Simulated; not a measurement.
# Cu2O2, B3LYP: a self-consistent calculation at fixed positions

Program: an electronic-structure code (development build), plane waves with its own PAW datasets. The cell is strained, with displaced atoms. It was generated, and needn't be a real material.

## Input

Lengths are in Å, energies in eV and positions fractional. Keys for the starting density, mixing and convergence are left out.

```yaml
crystal:
  lattice:
    - [2.320861, 1.751094, 0.009309]
    - [2.31046, -1.737112, 0.011069]
    - [0.735346, 0.004845, -5.094056]
  atoms:
    - { symbol: Cu, position: [0.489686, 0.002525, 0.999593], spin: 1.0 }
    - { symbol: Cu, position: [0.017775, 0.507441, 0.516975], spin: 1.0 }
    - { symbol: O, position: [0.423109, 0.606645, 0.751198] }
    - { symbol: O, position: [0.607053, 0.471579, 0.234066] }
kpoints:
  mp_grid: { grid: [6, 6, 4], shift: [0, 0, 0] }
magnetization:
  spin_polarized: true
scf:
  occupations: { method: fermi_dirac }
hamiltonian:
  pseudopotentials: { kind: paw }
  xc: b3lyp
basis:
  ecutwfc: 420
```

## Result

- Free energy: -14400.6694 eV per cell, -3600.1674 eV per atom (its zero depends on the PAW datasets)
- Energy extrapolated to zero smearing: -14400.6694 eV per cell
- Valence electrons: 50
- k-points at the start of the run: 76
- Spin: collinear
- Total spin moment of the cell: about 0.0 μB

Electrons near each atom are the smooth valence density's integral over a sphere (radii in Å: Cu 1.40, O 0.95). The spheres may overlap, only waves up to 11 Å⁻¹ are summed, and the values aren't ionic charges. The spin moments are the program's own, from other spheres that don't overlap.

| Atom | Electrons | Spin moment, μB |
|---|---|---|
| Cu 1 | 19.22 | 0.65 |
| Cu 2 | 18.90 | -0.65 |
| O 3 | 5.79 | -0.03 |
| O 4 | 5.74 | 0.01 |

Long-wave Fourier components of the smooth valence density, as its integral over the cell times exp(-iG·r), in electrons:

| h k l | d, Å | Re | Im |
|---|---|---|---|
| 0 0 1 | 5.097 | 0.69 | 1.86 |
| 1 0 0 | 2.784 | -7.14 | -1.78 |
| 0 1 0 | 2.769 | -7.48 | 2.33 |
| 0 0 2 | 2.549 | 18.5 | -3.51 |
| 1 0 1 | 2.536 | -22.3 | 1.79 |
| 0 1 1 | 2.522 | 22.8 | -1.49 |
| 1 0 -1 | 2.361 | -29.8 | -0.10 |
| 0 1 -1 | 2.353 | 28.0 | -0.25 |
| 1 1 0 | 2.293 | -18.2 | -1.01 |
| 1 1 1 | 2.209 | -1.06 | -3.63 |
| 1 1 -1 | 1.991 | 1.14 | -1.59 |
| 1 0 2 | 1.965 | 4.74 | -4.40 |
| 0 1 2 | 1.958 | 5.40 | 2.00 |
| 1 1 2 | 1.836 | -25.8 | 4.60 |

This state isn't known to be the ground state.
